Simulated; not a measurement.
# BaNbO3, a composed functional: a self-consistent calculation at fixed positions

Program: an electronic-structure code (development build), plane waves with its own PAW datasets. The cell matches entry 2002122 of the Crystallography Open Database, at 1.002 times its volume per atom.

## Input

Lengths are in Å, energies in eV and positions fractional. Keys for the starting density, mixing and convergence are left out.

```yaml
crystal:
  lattice:
    - [4.04222593, 0.0, 0.0]
    - [0.0, 4.04222593, 0.0]
    - [0.0, 0.0, 4.04222593]
  atoms:
    - { symbol: Ba, position: [0.5, 0.5, 0.5] }
    - { symbol: Nb, position: [0.0, 0.0, 0.0] }
    - { symbol: O, position: [0.0, 0.0, 0.5] }
    - { symbol: O, position: [0.5, 0.0, 0.0] }
    - { symbol: O, position: [0.0, 0.5, 0.0] }
kpoints:
  mp_grid: { grid: [5, 5, 5], shift: [0.5, 0.5, 0.5] }
magnetization:
  spin_polarized: false
scf:
  occupations: { method: fermi_dirac }
  lower_state_search: "off"
hamiltonian:
  pseudopotentials: { kind: paw }
  xc: { exchange: r2scan, correlation: pbesol }
basis:
  ecutwfc: 500
```

## Result

- Free energy: -12263.2190 eV per cell, -2452.6438 eV per atom (its zero depends on the PAW datasets)
- Energy extrapolated to zero smearing: -12263.2096 eV per cell
- Valence electrons: 41
- k-points at the start of the run: 10
- Spin: not polarised

Electrons near each atom are the smooth valence density's integral over a sphere (radii in Å: Ba 1.40, Nb 1.40, O 0.95). The spheres may overlap, only waves up to 11 Å⁻¹ are summed, and the values aren't ionic charges.

| Atom | Electrons |
|---|---|
| Ba 1 | 7.43 |
| Nb 2 | 11.97 |
| O 3 | 5.82 |
| O 4 | 5.82 |
| O 5 | 5.82 |

Long-wave Fourier components of the smooth valence density, as its integral over the cell times exp(-iG·r), in electrons:

| h k l | d, Å | Re | Im |
|---|---|---|---|
| 0 0 1 | 4.042 | 8.59 | 0.00 |
| 0 1 0 | 4.042 | 8.59 | 0.00 |
| 1 0 0 | 4.042 | 8.59 | 0.00 |
| 0 1 1 | 2.858 | 5.04 | 0.00 |
| 0 1 -1 | 2.858 | 5.04 | 0.00 |
| 1 0 1 | 2.858 | 5.04 | 0.00 |
| 1 0 -1 | 2.858 | 5.04 | 0.00 |
| 1 1 0 | 2.858 | 5.04 | 0.00 |
| 1 -1 0 | 2.858 | 5.04 | 0.00 |
| 1 1 1 | 2.334 | -8.10 | 0.00 |
| 1 1 -1 | 2.334 | -8.10 | 0.00 |
| 1 -1 1 | 2.334 | -8.10 | 0.00 |
| 1 -1 -1 | 2.334 | -8.10 | 0.00 |
| 0 0 2 | 2.021 | 14.1 | 0.00 |

This state isn't known to be the ground state.
